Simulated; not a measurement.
# Th2Te2, r2SCAN: a self-consistent calculation at fixed positions

Program: an electronic-structure code (development build), plane waves with its own PAW datasets. The cell is strained, with displaced atoms. It was generated, and needn't be a real material.

## Input

Lengths are in Å, energies in eV and positions fractional. Keys for the starting density, mixing and convergence are left out.

```yaml
crystal:
  lattice:
    - [7.974523, 0.271978, -0.054736]
    - [0.135989, 3.972233, 0.036696]
    - [-0.027368, 0.036696, 3.750409]
  atoms:
    - { symbol: Th, position: [0.194495, 0.421868, 0.512782] }
    - { symbol: Th, position: [0.76345, 0.471875, 0.498908] }
    - { symbol: Te, position: [0.989489, 0.932903, 0.016604] }
    - { symbol: Te, position: [0.453303, 0.974349, 0.007227] }
kpoints:
  mp_grid: { grid: [3, 5, 5], shift: [0.0, 0.5, 0.0] }
magnetization:
  spin_polarized: false
scf:
  occupations: { method: fermi_dirac }
  lower_state_search: "off"
hamiltonian:
  pseudopotentials: { kind: paw }
  xc: r2scan
basis:
  ecutwfc: 500
```

## Result

- Free energy: -40482.6746 eV per cell, -10120.6687 eV per atom (its zero depends on the PAW datasets)
- Energy extrapolated to zero smearing: -40482.6400 eV per cell
- Valence electrons: 56
- k-points at the start of the run: 38
- Spin: not polarised

Electrons near each atom are the smooth valence density's integral over a sphere (radii in Å: Th 1.40, Te 1.40). The spheres may overlap, only waves up to 11 Å⁻¹ are summed, and the values aren't ionic charges.

| Atom | Electrons |
|---|---|
| Th 1 | 8.60 |
| Th 2 | 8.53 |
| Te 3 | 14.36 |
| Te 4 | 14.19 |

Long-wave Fourier components of the smooth valence density, as its integral over the cell times exp(-iG·r), in electrons:

| h k l | d, Å | Re | Im |
|---|---|---|---|
| 1 0 0 | 7.960 | 4.85 | -2.73 |
| 2 0 0 | 3.980 | 10.6 | 5.15 |
| 0 1 0 | 3.965 | 10.7 | 2.66 |
| 0 0 1 | 3.750 | 11.2 | -1.28 |
| 1 1 0 | 3.650 | -3.84 | -1.46 |
| 1 -1 0 | 3.456 | -1.27 | -4.93 |
| 1 0 -1 | 3.412 | -2.12 | -2.07 |
| 1 0 1 | 3.373 | -1.43 | -3.06 |
| 2 1 0 | 2.910 | 19.3 | 14.4 |
| 0 1 1 | 2.752 | 22.7 | 5.51 |
| 2 0 -1 | 2.750 | 20.5 | 8.73 |
| 2 -1 0 | 2.717 | 21.7 | 0.68 |
| 2 0 1 | 2.709 | 21.0 | 5.83 |
| 0 1 -1 | 2.698 | 21.0 | 8.08 |

This state isn't known to be the ground state.
